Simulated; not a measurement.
# B3N6NaY4, r2SCAN: a self-consistent calculation at fixed positions

Program: an electronic-structure code (development build), plane waves with its own PAW datasets. The cell is a known structure type with other elements put in, at an estimated volume. It was generated, and needn't be a real material.

## Input

Lengths are in Å, energies in eV and positions fractional. Keys for the starting density, mixing and convergence are left out.

```yaml
crystal:
  lattice:
    - [-3.685624, 3.685624, 3.685624]
    - [3.685624, -3.685624, 3.685624]
    - [3.685624, 3.685624, -3.685624]
  atoms:
    - { symbol: B, position: [0.0, 0.5, 0.5] }
    - { symbol: B, position: [0.5, 0.0, 0.5] }
    - { symbol: B, position: [0.5, 0.5, 0.0] }
    - { symbol: "N", position: [0.0, 0.325, 0.325] }
    - { symbol: "N", position: [0.325, 0.0, 0.325] }
    - { symbol: "N", position: [0.0, 0.675, 0.675] }
    - { symbol: "N", position: [0.675, 0.0, 0.675] }
    - { symbol: "N", position: [0.325, 0.325, 0.0] }
    - { symbol: "N", position: [0.675, 0.675, 0.0] }
    - { symbol: Na, position: [0.0, 0.0, 0.0] }
    - { symbol: "Y", position: [0.5, 0.5, 0.5] }
    - { symbol: "Y", position: [0.5, 0.0, 0.0] }
    - { symbol: "Y", position: [0.0, 0.0, 0.5] }
    - { symbol: "Y", position: [0.0, 0.5, 0.0] }
kpoints:
  mp_grid: { grid: [4, 4, 4], shift: [0.0, 0.0, 0.0] }
magnetization:
  spin_polarized: false
scf:
  occupations: { method: fermi_dirac }
  lower_state_search: "off"
hamiltonian:
  pseudopotentials: { kind: paw }
  xc: r2scan
basis:
  ecutwfc: 500
```

## Result

- Free energy: -19720.2607 eV per cell, -1408.5900 eV per atom (its zero depends on the PAW datasets)
- Energy extrapolated to zero smearing: -19720.1724 eV per cell
- Valence electrons: 92
- k-points at the start of the run: 8
- Spin: not polarised

Electrons near each atom are the smooth valence density's integral over a sphere (radii in Å: B 1.15, N 1.02, Na 1.40, Y 1.40). The spheres may overlap, only waves up to 11 Å⁻¹ are summed, and the values aren't ionic charges.

| Atom | Electrons |
|---|---|
| B 1 | 4.79 |
| B 2 | 4.79 |
| B 3 | 4.79 |
| N 4 | 5.18 |
| N 5 | 5.18 |
| N 6 | 5.18 |
| N 7 | 5.18 |
| N 8 | 5.18 |
| N 9 | 5.18 |
| Na 10 | 8.62 |
| Y 11 | 8.80 |
| Y 12 | 8.80 |
| Y 13 | 8.80 |
| Y 14 | 8.80 |

Long-wave Fourier components of the smooth valence density, as its integral over the cell times exp(-iG·r), in electrons:

| h k l | d, Å | Re | Im |
|---|---|---|---|
| 0 0 1 | 5.212 | 6.55 | 0.00 |
| 0 1 0 | 5.212 | 6.55 | 0.00 |
| 0 1 -1 | 5.212 | 6.55 | 0.00 |
| 1 0 0 | 5.212 | 6.55 | 0.00 |
| 1 0 -1 | 5.212 | 6.55 | 0.00 |
| 1 -1 0 | 5.212 | 6.55 | 0.00 |
| 1 1 -1 | 3.686 | -2.16 | 0.00 |
| 1 -1 1 | 3.686 | -2.16 | 0.00 |
| 1 -1 -1 | 3.686 | -2.16 | 0.00 |
| 0 1 1 | 3.009 | -5.20 | 0.00 |
| 0 1 -2 | 3.009 | -5.20 | 0.00 |
| 0 2 -1 | 3.009 | -5.20 | 0.00 |
| 1 0 1 | 3.009 | -5.20 | 0.00 |
| 1 0 -2 | 3.009 | -5.20 | 0.00 |

This state isn't known to be the ground state.
